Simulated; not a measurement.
# CsTe, PBE: a self-consistent calculation at fixed positions

Program: an electronic-structure code (development build), plane waves with its own PAW datasets. The cell is a known structure type with other elements put in, then strained and with its atoms displaced. It was generated, and needn't be a real material.

## Input

Lengths are in Å, energies in eV and positions fractional. Keys for the starting density, mixing and convergence are left out.

```yaml
crystal:
  lattice:
    - [0.010655, 3.328093, 3.458933]
    - [3.590285, -0.056812, 3.5264]
    - [3.55947, 3.364746, -0.025997]
  atoms:
    - { symbol: Cs, position: [0.955613, 0.033953, 0.987554] }
    - { symbol: Te, position: [0.505735, 0.492086, 0.50414] }
kpoints:
  mp_grid: { grid: [5, 5, 5], shift: [0.5, 0.5, 0.5] }
magnetization:
  spin_polarized: false
scf:
  occupations: { method: fermi_dirac }
  lower_state_search: "off"
hamiltonian:
  pseudopotentials: { kind: paw }
  xc: pbe
basis:
  ecutwfc: 420
```

## Result

- Free energy: -12651.0284 eV per cell, -6325.5142 eV per atom (its zero depends on the PAW datasets)
- Energy extrapolated to zero smearing: -12650.9631 eV per cell
- Valence electrons: 25
- k-points at the start of the run: 63
- Spin: not polarised

Electrons near each atom are the smooth valence density's integral over a sphere (radii in Å: Cs 1.40, Te 1.40). The spheres may overlap, only waves up to 11 Å⁻¹ are summed, and the values aren't ionic charges.

| Atom | Electrons |
|---|---|
| Cs 1 | 6.73 |
| Te 2 | 14.10 |

Long-wave Fourier components of the smooth valence density, as the integral over the cell of the density times exp(-iG·r), in electrons:

| h k l | d, Å | Re | Im |
|---|---|---|---|
| 0 1 0 | 4.079 | -7.07 | -1.59 |
| 0 0 1 | 4.033 | -6.97 | 0.68 |
| 1 1 1 | 3.989 | -6.98 | 0.81 |
| 1 0 0 | 3.974 | -7.10 | 1.69 |
| 0 1 1 | 3.569 | 14.8 | -0.28 |
| 1 1 0 | 3.505 | 14.6 | 0.40 |
| 1 0 1 | 3.374 | 13.9 | 0.62 |
| 1 2 1 | 2.515 | 9.70 | 0.16 |
| 1 0 -1 | 2.486 | 9.51 | 0.28 |
| 0 1 -1 | 2.464 | 9.37 | 0.09 |
| 1 -1 0 | 2.459 | 9.20 | 0.15 |
| 1 1 2 | 2.445 | 9.31 | 0.08 |
| 2 1 1 | 2.398 | 8.93 | 0.28 |
| 0 2 1 | 2.153 | -5.55 | -0.82 |

This state isn't known to be the ground state.
